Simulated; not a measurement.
# Lu2P2H4As4, a composed functional: a self-consistent calculation at fixed positions

Program: an electronic-structure code (development build), plane waves with its own PAW datasets. The cell is disordered. It was generated, and needn't be a real material.

## Input

Lengths are in Å, energies in eV and positions fractional. Keys for the starting density, mixing and convergence are left out.

```yaml
crystal:
  lattice:
    - [6.688938, 0.007556, -0.604343]
    - [-0.603503, 5.81251, -1.318801]
    - [-0.785854, 0.452371, 6.933793]
  atoms:
    - { symbol: Lu, position: [0.898274, 0.517655, 0.181981] }
    - { symbol: Lu, position: [0.723852, 0.687711, 0.664463] }
    - { symbol: P, position: [0.552345, 0.120869, 0.894673] }
    - { symbol: P, position: [0.50429, 0.107508, 0.443656] }
    - { symbol: H, position: [0.260764, 0.266317, 0.264242] }
    - { symbol: H, position: [0.184766, 0.827463, 0.956213] }
    - { symbol: H, position: [0.242654, 0.902236, 0.200239] }
    - { symbol: H, position: [0.677988, 0.069342, 0.204872] }
    - { symbol: As, position: [0.218093, 0.644613, 0.644623] }
    - { symbol: As, position: [0.970882, 0.226517, 0.764979] }
    - { symbol: As, position: [0.028411, 0.059211, 0.382893] }
    - { symbol: As, position: [0.344342, 0.482356, 0.023099] }
kpoints:
  mp_grid: { grid: [3, 3, 3], shift: [0.0, 0.5, 0.5] }
magnetization:
  spin_polarized: false
scf:
  occupations: { method: fermi_dirac, width: 0.1439 }
  lower_state_search: "off"
hamiltonian:
  pseudopotentials: { kind: paw }
  xc: { exchange: { rpw86: 0.87, slater: 0.13 }, correlation: lyp }
basis:
  ecutwfc: 420
```

## Result

- Free energy: -50536.9373 eV per cell, -4211.4114 eV per atom (its zero depends on the PAW datasets)
- Energy extrapolated to zero smearing: -50536.6873 eV per cell
- Valence electrons: 124
- k-points at the start of the run: 14
- Spin: not polarised

Electrons near each atom are the smooth valence density's integral over a sphere (radii in Å: Lu 1.40, P 1.39, H 0.66, As 1.40). The spheres may overlap, only waves up to 11 Å⁻¹ are summed, and the values aren't ionic charges.

| Atom | Electrons |
|---|---|
| Lu 1 | 22.59 |
| Lu 2 | 22.58 |
| P 3 | 3.99 |
| P 4 | 3.91 |
| H 5 | 0.52 |
| H 6 | 0.50 |
| H 7 | 0.51 |
| H 8 | 0.52 |
| As 9 | 13.66 |
| As 10 | 13.70 |
| As 11 | 13.68 |
| As 12 | 13.63 |

Long-wave Fourier components of the smooth valence density, as its integral over the cell times exp(-iG·r), in electrons:

| h k l | d, Å | Re | Im |
|---|---|---|---|
| 0 0 1 | 6.757 | -5.20 | 10.8 |
| 1 0 0 | 6.538 | 28.3 | 10.6 |
| 0 1 0 | 5.891 | -29.6 | 8.80 |
| 1 0 -1 | 5.304 | -3.73 | 5.49 |
| 0 1 -1 | 4.852 | -6.88 | -14.3 |
| 1 -1 0 | 4.642 | 7.24 | 6.98 |
| 1 0 1 | 4.262 | -9.72 | -16.9 |
| 1 1 0 | 4.152 | -9.79 | -13.7 |
| 0 1 1 | 4.118 | -31.8 | -11.5 |
| 1 1 -1 | 4.019 | -3.60 | 5.73 |
| 1 -1 -1 | 3.869 | 9.77 | -9.25 |
| 1 -1 1 | 3.785 | -31.4 | 12.7 |
| 0 0 2 | 3.379 | -21.5 | -27.2 |
| 1 0 -2 | 3.306 | -37.3 | -23.8 |

This state isn't known to be the ground state.
